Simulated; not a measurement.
# Na2Be2Sb2, PBE: a self-consistent calculation at fixed positions

Program: an electronic-structure code (development build), plane waves with its own PAW datasets. The cell is a known structure type with other elements put in, at an estimated volume. It was generated, and needn't be a real material.

## Input

Lengths are in Å, energies in eV and positions fractional. Keys for the starting density, mixing and convergence are left out.

```yaml
crystal:
  lattice:
    - [4.025363, 0.0, 0.0]
    - [-2.012682, 3.48607, 0.0]
    - [0.0, 0.0, 9.429045]
  atoms:
    - { symbol: Na, position: [0.0, 0.0, 0.0] }
    - { symbol: Na, position: [0.0, 0.0, 0.5] }
    - { symbol: Be, position: [0.3333, 0.6667, 0.75] }
    - { symbol: Be, position: [0.6666, 0.3333, 0.25] }
    - { symbol: Sb, position: [0.3333, 0.6667, 0.25] }
    - { symbol: Sb, position: [0.6666, 0.3333, 0.75] }
kpoints:
  mp_grid: { grid: [5, 5, 2], shift: [0.0, 0.0, 0.0] }
magnetization:
  spin_polarized: false
scf:
  occupations: { method: fermi_dirac }
  lower_state_search: "off"
hamiltonian:
  pseudopotentials: { kind: paw }
  xc: pbe
basis:
  ecutwfc: 420
```

## Result

- Free energy: -16128.2253 eV per cell, -2688.0376 eV per atom (its zero depends on the PAW datasets)
- Energy extrapolated to zero smearing: -16128.2236 eV per cell
- Valence electrons: 52
- k-points at the start of the run: 18
- Spin: not polarised

Electrons near each atom are the smooth valence density's integral over a sphere (radii in Å: Na 1.40, Be 1.31, Sb 1.40). The spheres may overlap, only waves up to 11 Å⁻¹ are summed, and the values aren't ionic charges.

| Atom | Electrons |
|---|---|
| Na 1 | 8.23 |
| Na 2 | 8.23 |
| Be 3 | 2.04 |
| Be 4 | 2.04 |
| Sb 5 | 13.39 |
| Sb 6 | 13.39 |

Long-wave Fourier components of the smooth valence density, as its integral over the cell times exp(-iG·r), in electrons:

| h k l | d, Å | Re | Im |
|---|---|---|---|
| 0 0 2 | 4.715 | -10.9 | 0.00 |
| 0 1 0 | 3.486 | 3.23 | 0.00 |
| 1 -1 0 | 3.486 | 3.22 | 0.00 |
| 1 0 0 | 3.486 | 3.22 | 0.00 |
| 0 1 1 | 3.270 | 15.4 | 0.00 |
| 0 1 -1 | 3.270 | -15.4 | 0.00 |
| 1 -1 1 | 3.270 | 15.4 | 0.00 |
| 1 -1 -1 | 3.270 | -15.4 | 0.00 |
| 1 0 1 | 3.270 | -15.4 | 0.00 |
| 1 0 -1 | 3.270 | 15.4 | 0.00 |
| 0 1 2 | 2.803 | 21.8 | 0.00 |
| 0 1 -2 | 2.803 | 21.8 | 0.00 |
| 1 -1 2 | 2.803 | 21.8 | 0.00 |
| 1 -1 -2 | 2.803 | 21.8 | 0.00 |

This state isn't known to be the ground state.
